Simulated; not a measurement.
# Bi2AgSnTe4, r2SCAN: a self-consistent calculation at fixed positions

Program: an electronic-structure code (development build), plane waves with its own PAW datasets. The cell is a known structure type with other elements put in, at an estimated volume. It was generated, and needn't be a real material.

## Input

Lengths are in Å, energies in eV and positions fractional. Keys for the starting density, mixing and convergence are left out.

```yaml
crystal:
  lattice:
    - [-4.347285, 4.347285, 3.656632]
    - [4.347285, -4.347285, 3.656632]
    - [4.347285, 4.347285, -3.656632]
  atoms:
    - { symbol: Bi, position: [0.5, 0.0, 0.5] }
    - { symbol: Bi, position: [0.0, 0.5, 0.5] }
    - { symbol: Ag, position: [0.5, 0.5, 0.0] }
    - { symbol: Sn, position: [0.0, 0.0, 0.0] }
    - { symbol: Te, position: [0.4262, 0.4262, 0.3588] }
    - { symbol: Te, position: [0.5738, 0.9326, 0.0] }
    - { symbol: Te, position: [0.0674, 0.0674, 0.6412] }
    - { symbol: Te, position: [0.9326, 0.5738, 0.0] }
kpoints:
  mp_grid: { grid: [3, 3, 3], shift: [0.5, 0.5, 0.5] }
magnetization:
  spin_polarized: false
scf:
  occupations: { method: fermi_dirac }
  lower_state_search: "off"
hamiltonian:
  pseudopotentials: { kind: paw }
  xc: r2scan
basis:
  ecutwfc: 500
```

## Result

- Free energy: -66443.2276 eV per cell, -8305.4035 eV per atom (its zero depends on the PAW datasets)
- Energy extrapolated to zero smearing: -66443.1525 eV per cell
- Valence electrons: 127
- k-points at the start of the run: 6
- Spin: not polarised

Electrons near each atom are the smooth valence density's integral over a sphere (radii in Å: Bi 1.40, Ag 1.40, Sn 1.40, Te 1.40). The spheres may overlap, only waves up to 11 Å⁻¹ are summed, and the values aren't ionic charges.

| Atom | Electrons |
|---|---|
| Bi 1 | 12.55 |
| Bi 2 | 12.55 |
| Ag 3 | 17.99 |
| Sn 4 | 12.15 |
| Te 5 | 14.01 |
| Te 6 | 14.01 |
| Te 7 | 14.01 |
| Te 8 | 14.01 |

Long-wave Fourier components of the smooth valence density, as its integral over the cell times exp(-iG·r), in electrons:

| h k l | d, Å | Re | Im |
|---|---|---|---|
| 0 0 1 | 6.148 | 14.2 | 0.00 |
| 1 -1 0 | 6.148 | 14.2 | 0.00 |
| 0 1 0 | 5.597 | -4.75 | 0.00 |
| 0 1 -1 | 5.597 | -4.75 | 0.00 |
| 1 0 0 | 5.597 | -4.75 | 0.00 |
| 1 0 -1 | 5.597 | -4.75 | 0.00 |
| 1 -1 -1 | 4.347 | 16.5 | 0.00 |
| 1 -1 1 | 4.347 | 16.5 | 0.00 |
| 1 1 -1 | 3.657 | -1.30 | 0.00 |
| 0 1 1 | 3.433 | -5.03 | 29.2 |
| 0 1 -2 | 3.433 | -5.03 | 29.2 |
| 1 0 -2 | 3.433 | -5.03 | 29.2 |
| 1 -2 0 | 3.433 | -5.03 | 29.2 |
| 1 -2 1 | 3.433 | -5.03 | 29.2 |

This state isn't known to be the ground state.
